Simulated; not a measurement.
# Zn2Ni4O8, PBE +U: a self-consistent calculation at fixed positions

Program: an electronic-structure code (development build), plane waves with its own PAW datasets. The cell is a known structure type with other elements put in, at an estimated volume. It was generated, and needn't be a real material.

## Input

Lengths are in Å, energies in eV and positions fractional. Keys for the starting density, mixing and convergence are left out.

```yaml
crystal:
  lattice:
    - [0.0, 4.15837289, 4.15837289]
    - [4.15837289, 0.0, 4.15837289]
    - [4.15837289, 4.15837289, 0.0]
  atoms:
    - { symbol: Zn, position: [0.125, 0.125, 0.125] }
    - { symbol: Zn, position: [0.875, 0.875, 0.875] }
    - { symbol: Ni, position: [0.5, 0.5, 0.5] }
    - { symbol: Ni, position: [0.0, 0.5, 0.5] }
    - { symbol: Ni, position: [0.5, 0.5, 0.0] }
    - { symbol: Ni, position: [0.5, 0.0, 0.5] }
    - { symbol: O, position: [0.2662, 0.2662, 0.2662] }
    - { symbol: O, position: [0.2986, 0.7338, 0.7338] }
    - { symbol: O, position: [0.2662, 0.2662, 0.7014] }
    - { symbol: O, position: [0.7338, 0.2986, 0.7338] }
    - { symbol: O, position: [0.7014, 0.2662, 0.2662] }
    - { symbol: O, position: [0.7338, 0.7338, 0.7338] }
    - { symbol: O, position: [0.2662, 0.7014, 0.2662] }
    - { symbol: O, position: [0.7338, 0.7338, 0.2986] }
kpoints:
  mp_grid: { grid: [4, 4, 4], shift: [0.0, 0.0, 0.0] }
magnetization:
  spin_polarized: true
scf:
  occupations: { method: fermi_dirac }
hamiltonian:
  pseudopotentials: { kind: paw }
  xc: pbe
  hubbard:
    projectors: all-electron-ortho-atomic
    sites: [{ species: Ni, l: d, u_eff: 5.07 }]
basis:
  ecutwfc: 420
```

## Result

- Free energy: -34522.4093 eV per cell, -2465.8864 eV per atom (its zero depends on the PAW datasets)
- Energy extrapolated to zero smearing: -34522.3133 eV per cell
- Valence electrons: 144
- k-points at the start of the run: 8
- Spin: collinear
- Total spin moment of the cell: about 4.0 μB

Electrons near each atom are the smooth valence density's integral over a sphere (radii in Å: Zn 1.40, Ni 1.38, O 0.95). The spheres may overlap, only waves up to 11 Å⁻¹ are summed, and the values aren't ionic charges. The spin moments are the program's own, from other spheres that don't overlap.

| Atom | Electrons | Spin moment, μB |
|---|---|---|
| Zn 1 | 11.40 | -0.01 |
| Zn 2 | 11.40 | -0.01 |
| Ni 3 | 18.38 | 1.21 |
| Ni 4 | 18.38 | 1.21 |
| Ni 5 | 18.38 | 1.21 |
| Ni 6 | 18.38 | 1.21 |
| O 7 | 5.66 | -0.12 |
| O 8 | 5.66 | -0.12 |
| O 9 | 5.66 | -0.12 |
| O 10 | 5.66 | -0.12 |
| O 11 | 5.66 | -0.12 |
| O 12 | 5.66 | -0.12 |
| O 13 | 5.66 | -0.12 |
| O 14 | 5.66 | -0.12 |

Long-wave Fourier components of the smooth valence density, as its integral over the cell times exp(-iG·r), in electrons:

| h k l | d, Å | Re | Im |
|---|---|---|---|
| 0 0 1 | 4.802 | -23.7 | 0.00 |
| 0 1 0 | 4.802 | -23.7 | 0.00 |
| 1 0 0 | 4.802 | -23.7 | 0.00 |
| 1 1 1 | 4.802 | 23.7 | 0.00 |
| 0 1 -1 | 2.940 | 18.0 | 0.00 |
| 1 0 -1 | 2.940 | 18.0 | 0.00 |
| 1 1 2 | 2.940 | -18.0 | 0.00 |
| 1 2 1 | 2.940 | -18.0 | 0.00 |
| 1 -1 0 | 2.940 | 18.0 | 0.00 |
| 2 1 1 | 2.940 | -18.0 | 0.00 |
| 0 1 2 | 2.508 | -33.6 | 0.00 |
| 0 2 1 | 2.508 | -33.6 | 0.00 |
| 1 0 2 | 2.508 | -33.6 | 0.00 |
| 1 1 -1 | 2.508 | 33.6 | 0.00 |

This state isn't known to be the ground state.
